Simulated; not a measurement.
# Cs2Cl6Cu2, a composed functional: a self-consistent calculation at fixed positions

Program: an electronic-structure code (development build), plane waves with its own PAW datasets. The cell is a known structure type with other elements put in, at an estimated volume. It was generated, and needn't be a real material.

## Input

Lengths are in Å, energies in eV and positions fractional. Keys for the starting density, mixing and convergence are left out.

```yaml
crystal:
  lattice:
    - [3.605177, 6.24435, 0.0]
    - [-3.605177, 6.24435, 0.0]
    - [0.0, 0.0, 6.010287]
  atoms:
    - { symbol: Cs, position: [0.3333, 0.3334, 0.75] }
    - { symbol: Cs, position: [0.6666, 0.6667, 0.25] }
    - { symbol: Cl, position: [0.15754, 0.15754, 0.25] }
    - { symbol: Cl, position: [0.84246, 0.31508, 0.75] }
    - { symbol: Cl, position: [0.68492, 0.15754, 0.25] }
    - { symbol: Cl, position: [0.84246, 0.84246, 0.75] }
    - { symbol: Cl, position: [0.15754, 0.68492, 0.25] }
    - { symbol: Cl, position: [0.31508, 0.84246, 0.75] }
    - { symbol: Cu, position: [0.0, 0.0, 0.0] }
    - { symbol: Cu, position: [0.0, 0.0, 0.5] }
kpoints:
  mp_grid: { grid: [3, 3, 3], shift: [0.0, 0.0, 0.5] }
magnetization:
  spin_polarized: false
scf:
  occupations: { method: fermi_dirac }
  lower_state_search: "off"
hamiltonian:
  pseudopotentials: { kind: paw }
  xc: { exchange: { rpbe: 0.32, b88: 0.68 }, correlation: vwn5 }
basis:
  ecutwfc: 420
```

## Result

- Free energy: -31458.2089 eV per cell, -3145.8209 eV per atom (its zero depends on the PAW datasets)
- Energy extrapolated to zero smearing: -31458.0396 eV per cell
- Valence electrons: 98
- k-points at the start of the run: 8
- Spin: not polarised

Electrons near each atom are the smooth valence density's integral over a sphere (radii in Å: Cs 1.40, Cl 1.28, Cu 1.40). The spheres may overlap, only waves up to 11 Å⁻¹ are summed, and the values aren't ionic charges.

| Atom | Electrons |
|---|---|
| Cs 1 | 6.73 |
| Cs 2 | 6.73 |
| Cl 3 | 6.25 |
| Cl 4 | 6.25 |
| Cl 5 | 6.25 |
| Cl 6 | 6.25 |
| Cl 7 | 6.25 |
| Cl 8 | 6.25 |
| Cu 9 | 18.27 |
| Cu 10 | 18.27 |

Long-wave Fourier components of the smooth valence density, as its integral over the cell times exp(-iG·r), in electrons:

| h k l | d, Å | Re | Im |
|---|---|---|---|
| 1 1 0 | 6.244 | 36.9 | 0.00 |
| 0 1 0 | 6.244 | 36.9 | 0.00 |
| 1 0 0 | 6.244 | 36.9 | 0.00 |
| 1 1 1 | 4.330 | -1.16 | 0.00 |
| 1 1 -1 | 4.330 | 1.16 | 0.00 |
| 0 1 1 | 4.330 | 1.15 | 0.00 |
| 0 1 -1 | 4.330 | -1.15 | 0.00 |
| 1 0 1 | 4.330 | 1.15 | 0.00 |
| 1 0 -1 | 4.330 | -1.15 | 0.00 |
| 1 2 0 | 3.605 | 30.6 | 0.00 |
| 2 1 0 | 3.605 | 30.6 | 0.00 |
| 1 -1 0 | 3.605 | 30.6 | 0.01 |
| 2 2 0 | 3.122 | 15.1 | 0.00 |
| 0 2 0 | 3.122 | 15.1 | 0.00 |

This state isn't known to be the ground state.
